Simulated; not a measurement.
# Yb2Au, r2SCAN +U with spin-orbit coupling: a self-consistent calculation at fixed positions

Program: an electronic-structure code (development build), plane waves with its own PAW datasets. The cell is a known structure type with other elements put in, at an estimated volume. It was generated, and needn't be a real material.

## Input

Lengths are in Å, energies in eV and positions fractional. Keys for the starting density, mixing and convergence are left out.

```yaml
crystal:
  lattice:
    - [0.0, 3.384001, 0.0]
    - [3.384001, 0.0, 0.0]
    - [1.692001, 1.692001, -6.077827]
  atoms:
    - { symbol: Yb, position: [0.34, 0.34, 0.32] }
    - { symbol: Yb, position: [0.66, 0.66, 0.68] }
    - { symbol: Au, position: [0.0, 0.0, 0.0] }
kpoints:
  mp_grid: { grid: [6, 6, 3], shift: [0.0, 0.0, 0.5] }
magnetization:
  noncollinear: true
  spin_orbit: true
scf:
  occupations: { method: fermi_dirac, width: 0.0815 }
hamiltonian:
  pseudopotentials: { kind: paw_fr }
  xc: r2scan
  hubbard:
    projectors: all-electron-ortho-atomic
    sites: [{ species: Yb, l: f, u_eff: 4.74 }]
basis:
  ecutwfc: 500
```

## Result

- Free energy: -40702.6566 eV per cell, -13567.5522 eV per atom (its zero depends on the PAW datasets)
- Energy extrapolated to zero smearing: -40702.6338 eV per cell
- Valence electrons: 67
- k-points at the start of the run: 34
- Spin: spinor wavefunctions, with every site's spin moment under 0.01 μB

Electrons near each atom are the smooth valence density's integral over a sphere (radii in Å: Yb 1.40, Au 1.40). The spheres may overlap, only waves up to 11 Å⁻¹ are summed, and the values aren't ionic charges.

| Atom | Electrons |
|---|---|
| Yb 1 | 22.21 |
| Yb 2 | 22.21 |
| Au 3 | 17.90 |

Eigenvalues of the Hubbard occupation matrices (spin and orbital together):

- Yb 1 4f: 0.98 0.98 0.98 0.98 0.99 0.99 0.99 0.99 1.00 1.00 1.00 1.00 1.00 1.00
- Yb 2 4f: 0.98 0.98 0.98 0.98 0.99 0.99 0.99 0.99 1.00 1.00 1.00 1.00 1.00 1.00

Long-wave Fourier components of the smooth valence density, as the integral over the cell of the density times exp(-iG·r), in electrons:

| h k l | d, Å | Re | Im |
|---|---|---|---|
| 0 0 1 | 6.078 | -1.50 | 0.00 |
| 0 1 0 | 3.260 | -5.89 | 0.00 |
| 0 1 1 | 3.260 | -5.89 | 0.00 |
| 1 0 0 | 3.260 | -5.89 | 0.00 |
| 1 0 1 | 3.260 | -5.89 | 0.00 |
| 0 0 2 | 3.039 | -9.36 | 0.00 |
| 0 1 2 | 2.597 | 39.9 | 0.00 |
| 0 1 -1 | 2.597 | 39.9 | 0.00 |
| 1 0 2 | 2.597 | 39.9 | 0.00 |
| 1 0 -1 | 2.597 | 39.9 | 0.00 |
| 1 1 1 | 2.393 | 37.5 | 0.00 |
| 1 -1 0 | 2.393 | 37.5 | 0.00 |
| 1 1 2 | 2.227 | -3.12 | 0.00 |
| 1 1 0 | 2.227 | -3.12 | 0.00 |

This state isn't known to be the ground state.
